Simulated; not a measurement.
# CaAl2Si4Ir2Lu2, r2SCAN: a self-consistent calculation at fixed positions

Program: an electronic-structure code (development build), plane waves with its own PAW datasets. The cell is a stack of two films. It was generated, and needn't be a real material.

## Input

Lengths are in Å, energies in eV and positions fractional. Keys for the starting density, mixing and convergence are left out.

```yaml
crystal:
  lattice:
    - [4.061721, 0.001865, -0.04387]
    - [2.032472, 3.545611, -0.023893]
    - [-0.157949, -0.00814, 14.707057]
  atoms:
    - { symbol: Ca, position: [0.762946, 0.308002, 0.400612] }
    - { symbol: Al, position: [0.060305, 0.635834, 0.244195] }
    - { symbol: Al, position: [0.38631, 0.994104, 0.120638] }
    - { symbol: Si, position: [0.153432, 0.580426, 0.057666] }
    - { symbol: Si, position: [0.439566, 0.987992, 0.280288] }
    - { symbol: Si, position: [0.49953, 0.139806, 0.933616] }
    - { symbol: Si, position: [0.930118, 0.40548, 0.688331] }
    - { symbol: Ir, position: [0.535104, 0.182277, 0.687922] }
    - { symbol: Ir, position: [0.950536, 0.394046, 0.923232] }
    - { symbol: Lu, position: [0.202368, 0.786569, 0.58437] }
    - { symbol: Lu, position: [0.1856, 0.818588, 0.811064] }
kpoints:
  mp_grid: { grid: [5, 5, 2], shift: [0.5, 0.0, 0.0] }
magnetization:
  spin_polarized: false
scf:
  occupations: { method: cold, width: 0.0191 }
  lower_state_search: "off"
hamiltonian:
  pseudopotentials: { kind: paw }
  xc: r2scan
basis:
  ecutwfc: 500
```

## Result

- Free energy: -58844.1645 eV per cell, -5349.4695 eV per atom (its zero depends on the PAW datasets)
- Energy extrapolated to zero smearing: -58844.1643 eV per cell
- Valence electrons: 116
- k-points at the start of the run: 26
- Spin: not polarised

Electrons near each atom are the smooth valence density's integral over a sphere (radii in Å: Ca 1.40, Al 1.40, Si 1.40, Ir 1.40, Lu 1.40). The spheres may overlap, only waves up to 11 Å⁻¹ are summed, and the values aren't ionic charges.

| Atom | Electrons |
|---|---|
| Ca 1 | 8.47 |
| Al 2 | 2.30 |
| Al 3 | 2.34 |
| Si 4 | 3.64 |
| Si 5 | 3.73 |
| Si 6 | 4.62 |
| Si 7 | 4.37 |
| Ir 8 | 16.60 |
| Ir 9 | 16.65 |
| Lu 10 | 23.05 |
| Lu 11 | 23.11 |

Long-wave Fourier components of the smooth valence density, as its integral over the cell times exp(-iG·r), in electrons:

| h k l | d, Å | Re | Im |
|---|---|---|---|
| 0 0 1 | 14.704 | -4.38 | 47.8 |
| 0 0 2 | 7.352 | -7.73 | 2.76 |
| 0 0 3 | 4.902 | 2.30 | 15.2 |
| 0 0 4 | 3.676 | -17.5 | -7.98 |
| 0 1 0 | 3.545 | 5.81 | 11.1 |
| 1 1 0 | 3.525 | 29.8 | 0.77 |
| 1 0 0 | 3.522 | 12.5 | -25.1 |
| 0 1 -1 | 3.447 | 4.74 | -15.8 |
| 0 1 1 | 3.445 | -21.2 | 1.99 |
| 1 1 -1 | 3.443 | -12.4 | -28.3 |
| 1 0 -1 | 3.440 | -12.0 | -1.43 |
| 1 1 1 | 3.413 | -25.6 | 10.2 |
| 1 0 1 | 3.412 | 32.3 | 9.73 |
| 1 1 -2 | 3.203 | -20.9 | -8.35 |

This state isn't known to be the ground state.
